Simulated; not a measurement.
# Na5SCoO2, a composed functional: a self-consistent calculation at fixed positions

Program: an electronic-structure code (development build), plane waves with its own PAW datasets. The cell matches entry 1534561 of the Crystallography Open Database, at 0.984 times its volume per atom.

## Input

Lengths are in Å, energies in eV and positions fractional. Keys for the starting density, mixing and convergence are left out.

```yaml
crystal:
  lattice:
    - [4.573112, 0.0, 0.0]
    - [0.0, 4.573112, 0.0]
    - [0.0, 0.0, 8.01242]
  atoms:
    - { symbol: Na, position: [0.0, 0.0, 0.5] }
    - { symbol: S, position: [0.5, 0.5, 0.5] }
    - { symbol: Na, position: [0.0, 0.5, 0.2558] }
    - { symbol: Na, position: [0.5, 0.0, 0.2558] }
    - { symbol: Na, position: [0.0, 0.5, 0.7442] }
    - { symbol: Na, position: [0.5, 0.0, 0.7442] }
    - { symbol: Co, position: [0.0, 0.0, 0.0] }
    - { symbol: O, position: [0.0, 0.0, 0.2187] }
    - { symbol: O, position: [0.0, 0.0, 0.7813] }
kpoints:
  mp_grid: { grid: [3, 3, 1], shift: [0, 0, 0] }
magnetization:
  spin_polarized: false
scf:
  occupations: { method: fermi_dirac }
hamiltonian:
  pseudopotentials: { kind: paw }
  xc: { preset: r2scan0, exx: 0.367 }
basis:
  ecutwfc: 500
```

## Result

The hybrid ran on the mesh above. Its free energy and density were then corrected to a 4×4×3 mesh, by adding the change that an r2SCAN run showed between the two meshes.

- Free energy: -14612.4168 eV per cell, -1623.6019 eV per atom (its zero depends on the PAW datasets)
- Valence electrons: 80
- k-points at the start of the run: 3
- Spin: not polarised

Electrons near each atom are the smooth valence density's integral over a sphere (radii in Å: Na 1.40, S 1.32, Co 1.39, O 0.95). The spheres may overlap, only waves up to 11 Å⁻¹ are summed, and the values aren't ionic charges.

| Atom | Electrons |
|---|---|
| Na 1 | 8.39 |
| S 2 | 5.28 |
| Na 3 | 8.37 |
| Na 4 | 8.37 |
| Na 5 | 8.37 |
| Na 6 | 8.37 |
| Co 7 | 17.46 |
| O 8 | 5.75 |
| O 9 | 5.75 |

Long-wave Fourier components of the smooth valence density, as its integral over the cell times exp(-iG·r), in electrons:

| h k l | d, Å | Re | Im |
|---|---|---|---|
| 0 0 1 | 8.012 | 3.28 | 0.00 |
| 0 1 0 | 4.573 | 29.0 | 0.00 |
| 1 0 0 | 4.573 | 29.0 | 0.00 |
| 0 0 2 | 4.006 | -13.6 | 0.00 |
| 0 1 1 | 3.972 | 12.9 | 0.00 |
| 0 1 -1 | 3.972 | 12.9 | 0.00 |
| 1 0 1 | 3.972 | 12.9 | 0.00 |
| 1 0 -1 | 3.972 | 12.9 | 0.00 |
| 1 1 0 | 3.234 | 5.03 | 0.00 |
| 1 -1 0 | 3.234 | 5.03 | 0.00 |
| 0 1 2 | 3.013 | 8.06 | 0.00 |
| 0 1 -2 | 3.013 | 8.06 | 0.00 |
| 1 0 2 | 3.013 | 8.06 | 0.00 |
| 1 0 -2 | 3.013 | 8.06 | 0.00 |

This state isn't known to be the ground state.
